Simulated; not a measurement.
# O8Si3, PBE: a self-consistent calculation at fixed positions

Program: an electronic-structure code (development build), plane waves with its own PAW datasets. The cell is a crystal's, with a point defect. It was generated, and needn't be a real material.

## Input

Lengths are in Å, energies in eV and positions fractional. Keys for the starting density, mixing and convergence are left out.

```yaml
crystal:
  lattice:
    - [-2.189299, 2.207593, 3.36187]
    - [4.535525, 0.005986, 0.098925]
    - [2.201271, 6.915803, -3.546069]
  atoms:
    - { symbol: O, position: [0.329084, 0.288327, 0.068078] }
    - { symbol: O, position: [0.838767, 0.292633, 0.567404] }
    - { symbol: O, position: [0.224251, 0.139162, 0.490548] }
    - { symbol: O, position: [0.721272, 0.142425, 0.994516] }
    - { symbol: O, position: [0.067315, 0.973913, 0.801406] }
    - { symbol: O, position: [0.568199, 0.97398, 0.299634] }
    - { symbol: O, position: [0.376902, 0.592396, 0.64687] }
    - { symbol: O, position: [0.873959, 0.589569, 0.143914] }
    - { symbol: Si, position: [0.003204, 0.01326, 0.999476] }
    - { symbol: Si, position: [0.504737, 0.007086, 0.50026] }
    - { symbol: Si, position: [0.622741, 0.26635, 0.128089] }
kpoints:
  mp_grid: { grid: [5, 5, 3], shift: [0.5, 0.0, 0.0] }
magnetization:
  spin_polarized: true
scf:
  occupations: { method: cold, width: 0.29 }
hamiltonian:
  pseudopotentials: { kind: paw }
  xc: pbe
total_charge: 1
basis:
  ecutwfc: 420
```

## Result

- Free energy: -6443.1884 eV per cell, -585.7444 eV per atom (its zero depends on the PAW datasets)
- Energy extrapolated to zero smearing: -6443.2209 eV per cell
- Valence electrons: 59
- k-points at the start of the run: 38
- Spin: collinear
- Total spin moment of the cell: about 5.2 μB

Electrons near each atom are the smooth valence density's integral over a sphere (radii in Å: O 0.95, Si 1.40). The spheres may overlap, only waves up to 11 Å⁻¹ are summed, and the values aren't ionic charges. The spin moments are the program's own, from other spheres that don't overlap.

| Atom | Electrons | Spin moment, μB |
|---|---|---|
| O 1 | 6.08 | 0.06 |
| O 2 | 5.39 | 0.88 |
| O 3 | 5.44 | 0.81 |
| O 4 | 6.02 | 0.12 |
| O 5 | 5.36 | 0.91 |
| O 6 | 5.87 | 0.20 |
| O 7 | 5.29 | 1.03 |
| O 8 | 5.99 | 0.13 |
| Si 9 | 6.09 | 0.00 |
| Si 10 | 5.96 | -0.01 |
| Si 11 | 10.14 | 0.00 |

Long-wave Fourier components of the smooth valence density, as its integral over the cell times exp(-iG·r), in electrons:

| h k l | d, Å | Re | Im |
|---|---|---|---|
| 0 0 1 | 7.755 | 2.50 | -2.56 |
| 1 0 0 | 4.044 | -1.27 | 1.36 |
| 0 1 1 | 3.922 | -1.60 | -1.57 |
| 0 0 2 | 3.878 | 9.03 | -11.9 |
| 0 1 0 | 3.867 | 8.12 | -12.3 |
| 1 -1 0 | 3.830 | -1.25 | -1.27 |
| 1 0 1 | 3.736 | 9.04 | 11.3 |
| 1 -1 -1 | 3.715 | 8.04 | -11.5 |
| 1 0 -1 | 3.453 | -3.17 | -0.11 |
| 0 1 2 | 3.220 | -2.15 | -0.37 |
| 1 -1 1 | 3.208 | -1.22 | 0.00 |
| 0 1 -1 | 3.132 | 0.65 | -1.17 |
| 1 -1 -2 | 3.016 | 0.97 | -0.76 |
| 1 0 2 | 2.943 | 0.99 | 0.39 |

This state isn't known to be the ground state.
